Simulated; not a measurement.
# Na2Nb2O6, a composed functional: a self-consistent calculation at fixed positions

Program: an electronic-structure code (development build), plane waves with its own PAW datasets. The cell matches entry 9015979 of the Crystallography Open Database, at 1.003 times its volume per atom.

## Input

Lengths are in Å, energies in eV and positions fractional. Keys for the starting density, mixing and convergence are left out.

```yaml
crystal:
  lattice:
    - [2.67018832, 1.5416321, 5.20891429]
    - [-2.67018832, 1.5416321, 5.20891429]
    - [0.0, -3.0832642, 5.20891429]
  atoms:
    - { symbol: Na, position: [0.357, 0.357, 0.357] }
    - { symbol: Na, position: [0.643, 0.643, 0.643] }
    - { symbol: Nb, position: [0.1494, 0.1494, 0.1494] }
    - { symbol: Nb, position: [0.8506, 0.8506, 0.8506] }
    - { symbol: O, position: [0.545, 0.981, 0.191] }
    - { symbol: O, position: [0.191, 0.545, 0.981] }
    - { symbol: O, position: [0.981, 0.191, 0.545] }
    - { symbol: O, position: [0.455, 0.019, 0.809] }
    - { symbol: O, position: [0.809, 0.455, 0.019] }
    - { symbol: O, position: [0.019, 0.809, 0.455] }
kpoints:
  mp_grid: { grid: [4, 4, 4], shift: [0.0, 0.0, 0.0] }
magnetization:
  spin_polarized: false
scf:
  occupations: { method: fermi_dirac, width: 0.05 }
  lower_state_search: "off"
hamiltonian:
  pseudopotentials: { kind: paw }
  xc: { exchange: slater, correlation: pbe }
basis:
  ecutwfc: 420
```

## Result

- Free energy: -14997.9433 eV per cell, -1499.7943 eV per atom (its zero depends on the PAW datasets)
- Energy extrapolated to zero smearing: -14997.9433 eV per cell
- Valence electrons: 80
- k-points at the start of the run: 14
- Spin: not polarised

Electrons near each atom are the smooth valence density's integral over a sphere (radii in Å: Na 1.40, Nb 1.40, O 0.95). The spheres may overlap, only waves up to 11 Å⁻¹ are summed, and the values aren't ionic charges.

| Atom | Electrons |
|---|---|
| Na 1 | 8.43 |
| Na 2 | 8.43 |
| Nb 3 | 12.02 |
| Nb 4 | 12.02 |
| O 5 | 5.67 |
| O 6 | 5.67 |
| O 7 | 5.67 |
| O 8 | 5.67 |
| O 9 | 5.67 |
| O 10 | 5.67 |

Long-wave Fourier components of the smooth valence density, as the integral over the cell of the density times exp(-iG·r), in electrons:

| h k l | d, Å | Re | Im |
|---|---|---|---|
| 1 1 1 | 5.209 | -11.4 | 0.00 |
| 0 0 1 | 4.435 | 5.48 | 0.00 |
| 0 1 0 | 4.435 | 5.48 | 0.00 |
| 1 0 0 | 4.435 | 5.48 | 0.00 |
| 0 1 1 | 3.980 | -14.6 | 0.00 |
| 1 0 1 | 3.980 | -14.6 | 0.00 |
| 1 1 0 | 3.980 | -14.6 | 0.00 |
| 1 1 2 | 2.984 | -18.8 | 0.00 |
| 1 2 1 | 2.984 | -18.8 | 0.00 |
| 2 1 1 | 2.984 | -18.8 | 0.00 |
| 0 1 -1 | 2.670 | 13.7 | 0.00 |
| 1 0 -1 | 2.670 | 13.7 | 0.00 |
| 1 -1 0 | 2.670 | 13.7 | 0.00 |
| 2 2 2 | 2.604 | -5.16 | 0.00 |

This state isn't known to be the ground state.
